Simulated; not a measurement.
# Ge2Lu2Pd2, PBEsol: a self-consistent calculation at fixed positions

Program: an electronic-structure code (development build), plane waves with its own PAW datasets. The cell is a known structure type with other elements put in, at an estimated volume. It was generated, and needn't be a real material.

## Input

Lengths are in Å, energies in eV and positions fractional. Keys for the starting density, mixing and convergence are left out.

```yaml
crystal:
  lattice:
    - [4.24145, 0.0, 0.0]
    - [-2.120725, 3.673207, 0.0]
    - [0.0, 0.0, 6.892707]
  atoms:
    - { symbol: Ge, position: [0.3333, 0.6667, 0.2886] }
    - { symbol: Ge, position: [0.6666, 0.3333, 0.7886] }
    - { symbol: Lu, position: [0.0, 0.0, 0.9941] }
    - { symbol: Lu, position: [0.0, 0.0, 0.4941] }
    - { symbol: Pd, position: [0.3333, 0.6667, 0.7] }
    - { symbol: Pd, position: [0.6666, 0.3333, 0.2] }
kpoints:
  mp_grid: { grid: [5, 5, 3], shift: [0.0, 0.0, 0.5] }
magnetization:
  spin_polarized: false
scf:
  occupations: { method: fermi_dirac, width: 0.0379 }
  lower_state_search: "off"
hamiltonian:
  pseudopotentials: { kind: paw }
  xc: pbesol
basis:
  ecutwfc: 420
```

## Result

- Free energy: -51548.6662 eV per cell, -8591.4444 eV per atom (its zero depends on the PAW datasets)
- Energy extrapolated to zero smearing: -51548.6506 eV per cell
- Valence electrons: 114
- k-points at the start of the run: 24
- Spin: not polarised

Electrons near each atom are the smooth valence density's integral over a sphere (radii in Å: Ge 1.40, Lu 1.40, Pd 1.40). The spheres may overlap, only waves up to 11 Å⁻¹ are summed, and the values aren't ionic charges.

| Atom | Electrons |
|---|---|
| Ge 1 | 13.26 |
| Ge 2 | 13.26 |
| Lu 3 | 23.01 |
| Lu 4 | 23.01 |
| Pd 5 | 17.58 |
| Pd 6 | 17.58 |

Long-wave Fourier components of the smooth valence density, as its integral over the cell times exp(-iG·r), in electrons:

| h k l | d, Å | Re | Im |
|---|---|---|---|
| 0 1 0 | 3.673 | 14.0 | 0.00 |
| 1 0 0 | 3.673 | 14.0 | -0.01 |
| 1 -1 0 | 3.673 | 14.0 | -0.01 |
| 0 0 2 | 3.446 | -2.28 | -2.60 |
| 0 1 1 | 3.242 | -3.33 | -10.8 |
| 0 1 -1 | 3.242 | 3.33 | -10.8 |
| 1 0 1 | 3.242 | 3.32 | 10.8 |
| 1 0 -1 | 3.242 | -3.33 | 10.8 |
| 1 -1 1 | 3.242 | -3.32 | -10.8 |
| 1 -1 -1 | 3.242 | 3.33 | -10.8 |
| 0 1 2 | 2.513 | 46.1 | 4.00 |
| 0 1 -2 | 2.513 | 46.1 | -4.00 |
| 1 0 2 | 2.513 | 46.1 | 4.00 |
| 1 0 -2 | 2.513 | 46.1 | -3.99 |

This state isn't known to be the ground state.
